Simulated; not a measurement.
# Mn3PdN, HSE06: a self-consistent calculation at fixed positions

Program: an electronic-structure code (development build), plane waves with its own PAW datasets. The cell is a crystal's, with a point defect. It was generated, and needn't be a real material.

## Input

Lengths are in Å, energies in eV and positions fractional. Keys for the starting density, mixing and convergence are left out.

```yaml
crystal:
  lattice:
    - [3.958568, 0.003929, 0.002746]
    - [0.003929, 3.961705, -0.002481]
    - [0.002746, -0.002481, 3.95336]
  atoms:
    - { symbol: Mn, position: [0.98586, 0.998337, 0.95489], spin: 4.5 }
    - { symbol: Mn, position: [0.041069, 0.482552, 0.500929], spin: 4.5 }
    - { symbol: Mn, position: [0.493581, 0.98307, 0.456062], spin: 4.5 }
    - { symbol: Pd, position: [0.504941, 0.510172, 0.006289], spin: 1.0 }
    - { symbol: "N", position: [0.529098, 0.536081, 0.544871] }
kpoints:
  mp_grid: { grid: [5, 5, 5], shift: [0, 0, 0] }
magnetization:
  spin_polarized: true
scf:
  occupations: { method: methfessel_paxton, width: 0.0133 }
hamiltonian:
  pseudopotentials: { kind: paw }
  xc: hse06
basis:
  ecutwfc: 420
```

## Result

- Free energy: -19052.9716 eV per cell, -3810.5943 eV per atom (its zero depends on the PAW datasets)
- Energy extrapolated to zero smearing: -19052.9716 eV per cell
- Valence electrons: 68
- k-points at the start of the run: 63
- Spin: collinear
- Total spin moment of the cell: about 4.5 μB

Electrons near each atom are the smooth valence density's integral over a sphere (radii in Å: Mn 1.40, Pd 1.40, N 1.02). The spheres may overlap, only waves up to 11 Å⁻¹ are summed, and the values aren't ionic charges. The spin moments are the program's own, from other spheres that don't overlap.

| Atom | Electrons | Spin moment, μB |
|---|---|---|
| Mn 1 | 14.16 | 4.25 |
| Mn 2 | 14.74 | -3.37 |
| Mn 3 | 14.91 | 3.15 |
| Pd 4 | 18.02 | 0.12 |
| N 5 | 5.29 | 0.03 |

Long-wave Fourier components of the smooth valence density, as its integral over the cell times exp(-iG·r), in electrons:

| h k l | d, Å | Re | Im |
|---|---|---|---|
| 0 1 0 | 3.962 | -5.79 | 1.88 |
| 1 0 0 | 3.959 | -6.34 | -1.34 |
| 0 0 1 | 3.953 | -1.92 | 0.68 |
| 1 1 0 | 2.803 | 4.08 | -1.35 |
| 0 1 -1 | 2.800 | 1.70 | 0.58 |
| 1 0 1 | 2.799 | 0.90 | 8.62 |
| 1 -1 0 | 2.797 | 4.86 | 5.53 |
| 0 1 1 | 2.797 | 1.90 | -0.28 |
| 1 0 -1 | 2.795 | 1.85 | -1.53 |
| 1 1 1 | 2.287 | 30.8 | 5.82 |
| 1 1 -1 | 2.287 | 31.5 | -4.00 |
| 1 -1 1 | 2.286 | 30.5 | 2.20 |
| 1 -1 -1 | 2.282 | 30.6 | -7.77 |
| 0 2 0 | 1.981 | 31.0 | 1.53 |

This state isn't known to be the ground state.
